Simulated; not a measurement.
# O8Er2Ag4I2, PBE: a self-consistent calculation at fixed positions

Program: an electronic-structure code (development build), plane waves with its own PAW datasets. The cell is a slab in vacuum. It was generated, and needn't be a real material.

## Input

Lengths are in Å, energies in eV and positions fractional. Keys for the starting density, mixing and convergence are left out.

```yaml
crystal:
  lattice:
    - [5.07692, 0.0, 0.0]
    - [0.078182, -8.937376, 0.0]
    - [0.0, 0.0, 13.802105]
  atoms:
    - { symbol: O, position: [0.829723, 0.864662, 0.052679] }
    - { symbol: O, position: [0.374889, 0.872869, 0.231739] }
    - { symbol: O, position: [0.346484, 0.856997, 0.049885] }
    - { symbol: O, position: [0.88835, 0.86757, 0.245814] }
    - { symbol: O, position: [0.880914, 0.148807, 0.043177] }
    - { symbol: O, position: [0.364556, 0.150177, 0.236482] }
    - { symbol: O, position: [0.377883, 0.131783, 0.043707] }
    - { symbol: O, position: [0.852052, 0.145259, 0.217892] }
    - { symbol: Er, position: [0.6312, 0.016712, 0.136984] }
    - { symbol: Er, position: [0.109011, 0.995178, 0.321555] }
    - { symbol: Ag, position: [0.099797, 0.753727, 0.145633] }
    - { symbol: Ag, position: [0.593889, 0.74736, 0.327005] }
    - { symbol: Ag, position: [0.119888, 0.258764, 0.129382] }
    - { symbol: Ag, position: [0.629659, 0.268842, 0.328911] }
    - { symbol: I, position: [0.611998, 0.497326, 0.134266] }
    - { symbol: I, position: [0.140084, 0.522528, 0.317608] }
kpoints:
  mp_grid: { grid: [4, 2, 1], shift: [0.0, 0.5, 0.0] }
magnetization:
  spin_polarized: false
scf:
  occupations: { method: fermi_dirac }
  lower_state_search: "off"
hamiltonian:
  pseudopotentials: { kind: paw }
  xc: pbe
basis:
  ecutwfc: 420
```

## Result

- Free energy: -74082.8264 eV per cell, -4630.1766 eV per atom (its zero depends on the PAW datasets)
- Energy extrapolated to zero smearing: -74082.2091 eV per cell
- Valence electrons: 202
- k-points at the start of the run: 4
- Spin: not polarised

Electrons near each atom are the smooth valence density's integral over a sphere (radii in Å: O 0.95, Er 1.40, Ag 1.40, I 1.40). The spheres may overlap, only waves up to 11 Å⁻¹ are summed, and the values aren't ionic charges.

| Atom | Electrons |
|---|---|
| O 1 | 5.42 |
| O 2 | 5.67 |
| O 3 | 5.32 |
| O 4 | 5.76 |
| O 5 | 5.42 |
| O 6 | 5.61 |
| O 7 | 5.41 |
| O 8 | 5.69 |
| Er 9 | 20.70 |
| Er 10 | 20.49 |
| Ag 11 | 18.23 |
| Ag 12 | 18.04 |
| Ag 13 | 18.22 |
| Ag 14 | 17.93 |
| I 15 | 15.00 |
| I 16 | 15.01 |

Long-wave Fourier components of the smooth valence density, as its integral over the cell times exp(-iG·r), in electrons:

| h k l | d, Å | Re | Im |
|---|---|---|---|
| 0 0 1 | 13.802 | 41.0 | -154 |
| 0 1 0 | 8.937 | 36.4 | -0.29 |
| 0 1 1 | 7.502 | 18.7 | -29.2 |
| 0 1 -1 | 7.502 | 15.2 | 19.5 |
| 0 0 2 | 6.901 | -55.4 | -30.3 |
| 0 1 2 | 5.462 | -9.99 | -17.4 |
| 0 1 -2 | 5.462 | 0.45 | 7.39 |
| 1 0 0 | 5.077 | -0.31 | 0.68 |
| 1 0 1 | 4.765 | 1.83 | 0.99 |
| 1 0 -1 | 4.765 | 2.54 | 1.91 |
| 0 0 3 | 4.601 | 16.0 | -18.2 |
| 0 2 0 | 4.469 | -8.28 | 0.14 |
| 1 1 0 | 4.431 | 8.83 | 3.95 |
| 1 -1 0 | 4.398 | -0.61 | 0.24 |

This state isn't known to be the ground state.
